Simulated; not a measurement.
# IrAlF5Mg, r2SCAN +U: a self-consistent calculation at fixed positions

Program: an electronic-structure code (development build), plane waves with its own PAW datasets. The cell is a crystal's, with a point defect. It was generated, and needn't be a real material.

## Input

Lengths are in Å, energies in eV and positions fractional. Keys for the starting density, mixing and convergence are left out.

```yaml
crystal:
  lattice:
    - [0.006505, 0.002646, 3.778093]
    - [3.882027, -3.241911, 1.893432]
    - [3.859419, 3.222796, -1.880089]
  atoms:
    - { symbol: Ir, position: [0.991407, 0.01364, 0.985021] }
    - { symbol: Al, position: [0.008693, 0.511854, 0.49053] }
    - { symbol: F, position: [0.02075, 0.742806, 0.754803] }
    - { symbol: F, position: [0.996402, 0.251053, 0.2598] }
    - { symbol: F, position: [0.473086, 0.499266, 0.49245] }
    - { symbol: F, position: [0.709544, 0.791306, 0.21383] }
    - { symbol: F, position: [0.289569, 0.21438, 0.790714] }
    - { symbol: Mg, position: [0.26117, 0.421197, 0.057477] }
kpoints:
  mp_grid: { grid: [6, 4, 4], shift: [0.5, 0.5, 0.0] }
magnetization:
  spin_polarized: true
scf:
  occupations: { method: cold, width: 0.0126 }
hamiltonian:
  pseudopotentials: { kind: paw }
  xc: r2scan
  hubbard:
    projectors: all-electron-ortho-atomic
    sites:
      - { species: Ir, l: d, u_eff: 1.06 }
      - { species: F, l: p, u_eff: 0.0 }
    v: [{ species: [Ir, F], l: [d, p], v: 1.46, r_cut: 2.334 }]
total_charge: -2
basis:
  ecutwfc: 500
```

## Result

- Free energy: -18440.6996 eV per cell, -2305.0874 eV per atom (its zero depends on the PAW datasets)
- Energy extrapolated to zero smearing: -18440.6996 eV per cell
- Valence electrons: 67
- k-points at the start of the run: 48
- Spin: collinear
- Total spin moment of the cell: about 0.9 μB

Electrons near each atom are the smooth valence density's integral over a sphere (radii in Å: Ir 1.40, Al 1.40, F 0.96, Mg 1.40). The spheres may overlap, only waves up to 11 Å⁻¹ are summed, and the values aren't ionic charges. The spin moments are the program's own, from other spheres that don't overlap.

| Atom | Electrons | Spin moment, μB |
|---|---|---|
| Ir 1 | 16.63 | 0.44 |
| Al 2 | 4.08 | 0.01 |
| F 3 | 6.91 | 0.01 |
| F 4 | 6.90 | 0.02 |
| F 5 | 6.89 | 0.01 |
| F 6 | 6.84 | 0.04 |
| F 7 | 6.89 | 0.04 |
| Mg 8 | 9.83 | 0.01 |

Long-wave Fourier components of the smooth valence density, as its integral over the cell times exp(-iG·r), in electrons:

| h k l | d, Å | Re | Im |
|---|---|---|---|
| 0 1 0 | 4.975 | 1.43 | -5.18 |
| 0 0 1 | 4.951 | 17.0 | -2.11 |
| 0 1 1 | 3.871 | 11.8 | -0.77 |
| 1 1 0 | 3.400 | 2.37 | 7.63 |
| 1 0 -1 | 3.391 | 5.99 | -6.95 |
| 1 0 0 | 3.264 | 13.9 | -8.25 |
| 1 1 -1 | 3.260 | 9.27 | 3.00 |
| 0 1 -1 | 3.234 | 13.0 | -6.97 |
| 1 2 0 | 2.500 | -3.20 | -5.57 |
| 1 1 1 | 2.496 | -8.80 | 6.74 |
| 1 -1 -1 | 2.495 | -7.09 | 6.31 |
| 0 2 0 | 2.488 | -1.70 | 3.95 |
| 1 0 -2 | 2.487 | -4.39 | -7.12 |
| 0 0 2 | 2.476 | -0.43 | -1.14 |

This state isn't known to be the ground state.
